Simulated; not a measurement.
# Ge4Ba2Al4, a composed functional: a self-consistent calculation at fixed positions

Program: an electronic-structure code (development build), plane waves with its own PAW datasets. The cell is strained, with displaced atoms. It was generated, and needn't be a real material.

## Input

Lengths are in Å, energies in eV and positions fractional. Keys for the starting density, mixing and convergence are left out.

```yaml
crystal:
  lattice:
    - [-2.072758, 2.073633, 6.81838]
    - [4.205243, -0.039747, 0.030945]
    - [-0.079494, 8.450106, -0.073125]
  atoms:
    - { symbol: Ge, position: [0.710405, 0.412108, 0.327742] }
    - { symbol: Ge, position: [0.748861, 0.301398, 0.816899] }
    - { symbol: Ge, position: [0.278114, 0.650466, 0.199574] }
    - { symbol: Ge, position: [0.251401, 0.593338, 0.694381] }
    - { symbol: Ba, position: [0.011732, 0.997172, 0.966112] }
    - { symbol: Ba, position: [0.980208, 0.017058, 0.511945] }
    - { symbol: Al, position: [0.475236, 0.267436, 0.630613] }
    - { symbol: Al, position: [0.489176, 0.240116, 0.138952] }
    - { symbol: Al, position: [0.497787, 0.755209, 0.916412] }
    - { symbol: Al, position: [0.470703, 0.738862, 0.366956] }
kpoints:
  mp_grid: { grid: [3, 5, 3], shift: [0.0, 0.0, 0.5] }
magnetization:
  spin_polarized: false
scf:
  occupations: { method: fermi_dirac }
  lower_state_search: "off"
hamiltonian:
  pseudopotentials: { kind: paw }
  xc: { exchange: { slater: 0.53, b88: 0.47 }, correlation: lyp }
basis:
  ecutwfc: 420
```

## Result

- Free energy: -30698.5574 eV per cell, -3069.8557 eV per atom (its zero depends on the PAW datasets)
- Energy extrapolated to zero smearing: -30698.5162 eV per cell
- Valence electrons: 88
- k-points at the start of the run: 23
- Spin: not polarised

Electrons near each atom are the smooth valence density's integral over a sphere (radii in Å: Ge 1.40, Ba 1.40, Al 1.40). The spheres may overlap, only waves up to 11 Å⁻¹ are summed, and the values aren't ionic charges.

| Atom | Electrons |
|---|---|
| Ge 1 | 13.04 |
| Ge 2 | 13.00 |
| Ge 3 | 13.29 |
| Ge 4 | 13.07 |
| Ba 5 | 7.40 |
| Ba 6 | 7.37 |
| Al 7 | 2.03 |
| Al 8 | 2.19 |
| Al 9 | 2.05 |
| Al 10 | 2.27 |

Long-wave Fourier components of the smooth valence density, as its integral over the cell times exp(-iG·r), in electrons:

| h k l | d, Å | Re | Im |
|---|---|---|---|
| 0 0 1 | 8.112 | -1.00 | 1.99 |
| 1 0 0 | 6.851 | 1.15 | -0.70 |
| 1 0 1 | 6.150 | -0.40 | 6.12 |
| 1 0 -1 | 4.634 | 1.07 | -7.60 |
| 0 0 2 | 4.056 | -21.5 | 5.10 |
| 0 1 0 | 4.036 | -18.9 | -1.69 |
| 1 0 2 | 4.017 | -18.1 | 4.73 |
| 1 -1 0 | 4.003 | -17.7 | 3.91 |
| 1 -1 1 | 3.746 | -10.1 | -1.88 |
| 0 1 1 | 3.705 | 11.6 | 3.88 |
| 2 0 1 | 3.529 | -0.01 | 0.36 |
| 0 1 -1 | 3.528 | -3.07 | -3.81 |
| 1 -1 -1 | 3.452 | 3.65 | 4.77 |
| 2 0 0 | 3.425 | -28.6 | -0.29 |

This state isn't known to be the ground state.
